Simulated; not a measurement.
# Cr2F6, r2SCAN: a self-consistent calculation at fixed positions

Program: an electronic-structure code (development build), plane waves with its own PAW datasets. The cell is strained, with displaced atoms. It was generated, and needn't be a real material.

## Input

Lengths are in Å, energies in eV and positions fractional. Keys for the starting density, mixing and convergence are left out.

```yaml
crystal:
  lattice:
    - [4.710788, 0.096107, 0.014995]
    - [-2.272163, 3.875921, -0.024524]
    - [-0.041267, -2.634625, 4.197431]
  atoms:
    - { symbol: Cr, position: [0.000747, 0.995244, 0.995509], spin: 3.0 }
    - { symbol: Cr, position: [0.478206, 0.979457, 0.472201], spin: -3.0 }
    - { symbol: F, position: [0.909894, 0.499632, 0.76462] }
    - { symbol: F, position: [0.240383, 0.160269, 0.760296] }
    - { symbol: F, position: [0.591404, 0.846569, 0.761146] }
    - { symbol: F, position: [0.071559, 0.497219, 0.256278] }
    - { symbol: F, position: [0.762875, 0.866613, 0.271322] }
    - { symbol: F, position: [0.409445, 0.151183, 0.239686] }
kpoints:
  mp_grid: { grid: [5, 5, 4], shift: [0.5, 0.5, 0.0] }
magnetization:
  spin_polarized: true
scf:
  occupations: { method: fermi_dirac, width: 0.0222 }
hamiltonian:
  pseudopotentials: { kind: paw }
  xc: r2scan
basis:
  ecutwfc: 500
```

## Result

- Free energy: -11630.2172 eV per cell, -1453.7771 eV per atom (its zero depends on the PAW datasets)
- Energy extrapolated to zero smearing: -11630.2172 eV per cell
- Valence electrons: 70
- k-points at the start of the run: 51
- Spin: collinear
- Total spin moment of the cell: about 0.0 μB

Electrons near each atom are the smooth valence density's integral over a sphere (radii in Å: Cr 1.40, F 0.96). The spheres may overlap, only waves up to 11 Å⁻¹ are summed, and the values aren't ionic charges. The spin moments are the program's own, from other spheres that don't overlap.

| Atom | Electrons | Spin moment, μB |
|---|---|---|
| Cr 1 | 15.14 | 2.22 |
| Cr 2 | 14.87 | -2.19 |
| F 3 | 6.84 | 0.03 |
| F 4 | 6.83 | 0.02 |
| F 5 | 6.81 | 0.01 |
| F 6 | 6.85 | -0.01 |
| F 7 | 6.84 | -0.01 |
| F 8 | 6.87 | -0.02 |

Long-wave Fourier components of the smooth valence density, as its integral over the cell times exp(-iG·r), in electrons:

| h k l | d, Å | Re | Im |
|---|---|---|---|
| 0 0 1 | 4.186 | 0.91 | -1.50 |
| 1 0 0 | 3.910 | 1.35 | -0.83 |
| 1 -1 0 | 3.769 | -0.90 | -0.17 |
| 0 1 -1 | 3.753 | 0.24 | 0.42 |
| 1 0 -1 | 3.438 | 19.7 | -1.00 |
| 1 -1 1 | 3.368 | 19.3 | 1.61 |
| 0 1 0 | 3.313 | 21.4 | 0.92 |
| 1 0 1 | 2.497 | 15.1 | 1.71 |
| 0 1 -2 | 2.462 | 15.7 | -1.30 |
| 1 -1 -1 | 2.449 | 15.0 | -3.46 |
| 2 -1 0 | 2.354 | 1.37 | 0.08 |
| 1 1 -1 | 2.327 | 0.85 | -0.02 |
| 1 -2 1 | 2.246 | 2.31 | 0.15 |
| 1 0 -2 | 2.142 | 0.77 | -0.26 |

This state isn't known to be the ground state.
